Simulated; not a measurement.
# CuO2Ca2Cl2, PBE: a self-consistent calculation at fixed positions

Program: an electronic-structure code (development build), plane waves with its own PAW datasets. The cell matches entry 2002174 of the Crystallography Open Database, at 0.979 times its volume per atom.

## Input

Lengths are in Å, energies in eV and positions fractional. Keys for the starting density, mixing and convergence are left out.

```yaml
crystal:
  lattice:
    - [0.0, 3.838307, 0.0]
    - [3.838307, 0.0, 0.0]
    - [1.919154, 1.919154, -7.433866]
  atoms:
    - { symbol: Cu, position: [0.0, 0.0, 0.0] }
    - { symbol: O, position: [0.5, 0.0, 0.0] }
    - { symbol: O, position: [0.0, 0.5, 0.0] }
    - { symbol: Ca, position: [0.3957, 0.3957, 0.2086] }
    - { symbol: Ca, position: [0.6043, 0.6043, 0.7914] }
    - { symbol: Cl, position: [0.1826, 0.1826, 0.6348] }
    - { symbol: Cl, position: [0.8174, 0.8174, 0.3652] }
kpoints:
  mp_grid: { grid: [5, 5, 3], shift: [0.0, 0.0, 0.5] }
magnetization:
  spin_polarized: false
scf:
  occupations: { method: fermi_dirac }
  lower_state_search: "off"
hamiltonian:
  pseudopotentials: { kind: paw }
  xc: pbe
basis:
  ecutwfc: 420
```

## Result

- Free energy: -13561.9819 eV per cell, -1937.4260 eV per atom (its zero depends on the PAW datasets)
- Energy extrapolated to zero smearing: -13561.9729 eV per cell
- Valence electrons: 65
- k-points at the start of the run: 24
- Spin: not polarised

Electrons near each atom are the smooth valence density's integral over a sphere (radii in Å: Cu 1.40, O 0.95, Ca 1.40, Cl 1.28). The spheres may overlap, only waves up to 11 Å⁻¹ are summed, and the values aren't ionic charges.

| Atom | Electrons |
|---|---|
| Cu 1 | 19.40 |
| O 2 | 5.70 |
| O 3 | 5.70 |
| Ca 4 | 8.49 |
| Ca 5 | 8.49 |
| Cl 6 | 6.27 |
| Cl 7 | 6.27 |

Long-wave Fourier components of the smooth valence density, as its integral over the cell times exp(-iG·r), in electrons:

| h k l | d, Å | Re | Im |
|---|---|---|---|
| 0 0 1 | 7.434 | 25.8 | 0.00 |
| 0 0 2 | 3.717 | 13.3 | 0.00 |
| 0 1 0 | 3.716 | 9.01 | 0.00 |
| 0 1 1 | 3.716 | 9.01 | 0.00 |
| 1 0 0 | 3.716 | 9.01 | 0.00 |
| 1 0 1 | 3.716 | 9.01 | 0.00 |
| 0 1 2 | 3.035 | 11.9 | 0.00 |
| 0 1 -1 | 3.035 | 11.9 | 0.00 |
| 1 0 2 | 3.035 | 11.9 | 0.00 |
| 1 0 -1 | 3.035 | 11.9 | 0.00 |
| 1 1 1 | 2.714 | 21.7 | 0.00 |
| 1 -1 0 | 2.714 | 21.7 | 0.00 |
| 1 1 0 | 2.550 | 4.34 | 0.00 |
| 1 1 2 | 2.550 | 4.34 | 0.00 |

This state isn't known to be the ground state.
